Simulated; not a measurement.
# Sr2V2H2Si2, PBE +U: a self-consistent calculation at fixed positions

Program: an electronic-structure code (development build), plane waves with its own PAW datasets. The cell is a known structure type with other elements put in, at an estimated volume. It was generated, and needn't be a real material.

## Input

Lengths are in Å, energies in eV and positions fractional. Keys for the starting density, mixing and convergence are left out.

```yaml
crystal:
  lattice:
    - [2.07159365, 3.58810366, 0.0]
    - [-2.07159365, 3.58810366, 0.0]
    - [0.0, 0.0, 9.89770596]
  atoms:
    - { symbol: Sr, position: [0.0, 0.0, 0.0] }
    - { symbol: Sr, position: [0.0, 0.0, 0.5] }
    - { symbol: V, position: [0.6667, 0.6666, 0.2747] }
    - { symbol: V, position: [0.6667, 0.6666, 0.7747] }
    - { symbol: H, position: [0.6667, 0.6666, 0.45155] }
    - { symbol: H, position: [0.6667, 0.6666, 0.95155] }
    - { symbol: Si, position: [0.3333, 0.3334, 0.2222] }
    - { symbol: Si, position: [0.3333, 0.3334, 0.7222] }
  symmetry: { detect: false, time_reversal: true }
kpoints:
  mp_grid: { grid: [5, 5, 2], shift: [0.0, 0.0, 0.5] }
magnetization:
  spin_polarized: true
scf:
  occupations: { method: fermi_dirac }
  lower_state_search: "off"
hamiltonian:
  pseudopotentials: { kind: paw }
  xc: pbe
  hubbard:
    projectors: all-electron-ortho-atomic
    sites: [{ species: V, l: d, u_eff: 4.31 }]
basis:
  ecutwfc: 420
```

## Result

- Free energy: -14211.1461 eV per cell, -1776.3933 eV per atom (its zero depends on the PAW datasets)
- Energy extrapolated to zero smearing: -14211.1098 eV per cell
- Valence electrons: 56
- k-points at the start of the run: 25
- Spin: collinear
- Total spin moment of the cell: about 4.1 μB

Electrons near each atom are the smooth valence density's integral over a sphere (radii in Å: Sr 1.40, V 1.40, H 0.66, Si 1.40). The spheres may overlap, only waves up to 11 Å⁻¹ are summed, and the values aren't ionic charges. The spin moments are the program's own, from other spheres that don't overlap.

| Atom | Electrons | Spin moment, μB |
|---|---|---|
| Sr 1 | 8.08 | -0.01 |
| Sr 2 | 8.08 | -0.01 |
| V 3 | 12.19 | 1.65 |
| V 4 | 12.19 | 1.65 |
| H 5 | 0.71 | -0.01 |
| H 6 | 0.71 | -0.01 |
| Si 7 | 3.48 | -0.23 |
| Si 8 | 3.48 | -0.23 |

Long-wave Fourier components of the smooth valence density, as its integral over the cell times exp(-iG·r), in electrons:

| h k l | d, Å | Re | Im |
|---|---|---|---|
| 0 0 2 | 4.949 | -9.79 | 5.84 |
| 0 1 0 | 3.588 | -0.70 | 14.5 |
| 1 0 0 | 3.588 | -0.61 | 14.6 |
| 1 1 0 | 3.588 | -0.61 | -14.6 |
| 0 1 2 | 2.905 | 11.3 | -13.3 |
| 0 1 -2 | 2.905 | 22.7 | -7.94 |
| 1 0 2 | 2.905 | 11.3 | -13.3 |
| 1 0 -2 | 2.905 | 22.6 | -8.04 |
| 1 1 2 | 2.905 | 22.6 | 8.04 |
| 1 1 -2 | 2.905 | 11.3 | 13.3 |
| 0 0 4 | 2.474 | 20.0 | -6.31 |
| 1 -1 0 | 2.072 | 18.1 | 0.01 |
| 1 2 0 | 2.072 | 18.1 | -0.01 |
| 2 1 0 | 2.072 | 18.0 | 0.00 |

This state isn't known to be the ground state.
